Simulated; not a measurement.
# Ba3As3Na3, PBE: a self-consistent calculation at fixed positions

Program: an electronic-structure code (development build), plane waves with its own PAW datasets. The cell is a known structure type with other elements put in, then strained and with its atoms displaced. It was generated, and needn't be a real material.

## Input

Lengths are in Å, energies in eV and positions fractional. Keys for the starting density, mixing and convergence are left out.

```yaml
crystal:
  lattice:
    - [3.888107, 6.970419, -0.020173]
    - [-4.12859, 7.109262, 0.079995]
    - [-0.05899, 0.02034, 4.69358]
  atoms:
    - { symbol: Ba, position: [0.612912, 0.372657, 0.509577] }
    - { symbol: Ba, position: [0.398992, 0.035231, 0.458954] }
    - { symbol: Ba, position: [0.0282, 0.603227, 0.485006] }
    - { symbol: As, position: [0.331471, 0.333047, 0.975385] }
    - { symbol: As, position: [0.660142, 0.715839, 0.0582] }
    - { symbol: Na, position: [0.24012, 0.740613, 0.07447] }
    - { symbol: Na, position: [0.736533, 0.005721, 0.012007] }
    - { symbol: Na, position: [0.988847, 0.214788, 0.971886] }
    - { symbol: As, position: [0.976333, 0.04175, 0.449516] }
kpoints:
  mp_grid: { grid: [3, 3, 4], shift: [0.5, 0.0, 0.0] }
magnetization:
  spin_polarized: false
scf:
  occupations: { method: fermi_dirac, width: 0.1358 }
  lower_state_search: "off"
hamiltonian:
  pseudopotentials: { kind: paw }
  xc: pbe
basis:
  ecutwfc: 420
```

## Result

- Free energy: -36882.4649 eV per cell, -4098.0517 eV per atom (its zero depends on the PAW datasets)
- Energy extrapolated to zero smearing: -36882.4566 eV per cell
- Valence electrons: 102
- k-points at the start of the run: 19
- Spin: not polarised

Electrons near each atom are the smooth valence density's integral over a sphere (radii in Å: Ba 1.40, As 1.40, Na 1.40). The spheres may overlap, only waves up to 11 Å⁻¹ are summed, and the values aren't ionic charges.

| Atom | Electrons |
|---|---|
| Ba 1 | 7.44 |
| Ba 2 | 7.43 |
| Ba 3 | 7.39 |
| As 4 | 14.10 |
| As 5 | 13.98 |
| Na 6 | 8.32 |
| Na 7 | 8.41 |
| Na 8 | 8.38 |
| As 9 | 14.15 |

Long-wave Fourier components of the smooth valence density, as the integral over the cell of the density times exp(-iG·r), in electrons:

| h k l | d, Å | Re | Im |
|---|---|---|---|
| 0 1 0 | 7.067 | 9.09 | -4.80 |
| 1 1 0 | 7.037 | 2.20 | 5.26 |
| 1 0 0 | 6.862 | 2.95 | 1.38 |
| 0 0 1 | 4.692 | 16.4 | -11.1 |
| 1 2 0 | 4.110 | 17.7 | -10.4 |
| 1 -1 0 | 4.006 | 19.4 | 12.1 |
| 2 1 0 | 3.989 | 27.8 | -5.14 |
| 0 1 1 | 3.957 | 1.63 | -0.31 |
| 1 1 1 | 3.918 | -17.0 | -0.09 |
| 1 0 -1 | 3.905 | -14.9 | 0.06 |
| 1 1 -1 | 3.890 | -11.0 | 5.22 |
| 0 1 -1 | 3.863 | -17.2 | 9.14 |
| 1 0 1 | 3.842 | -11.0 | -1.63 |
| 0 2 0 | 3.534 | -7.33 | -6.68 |

This state isn't known to be the ground state.
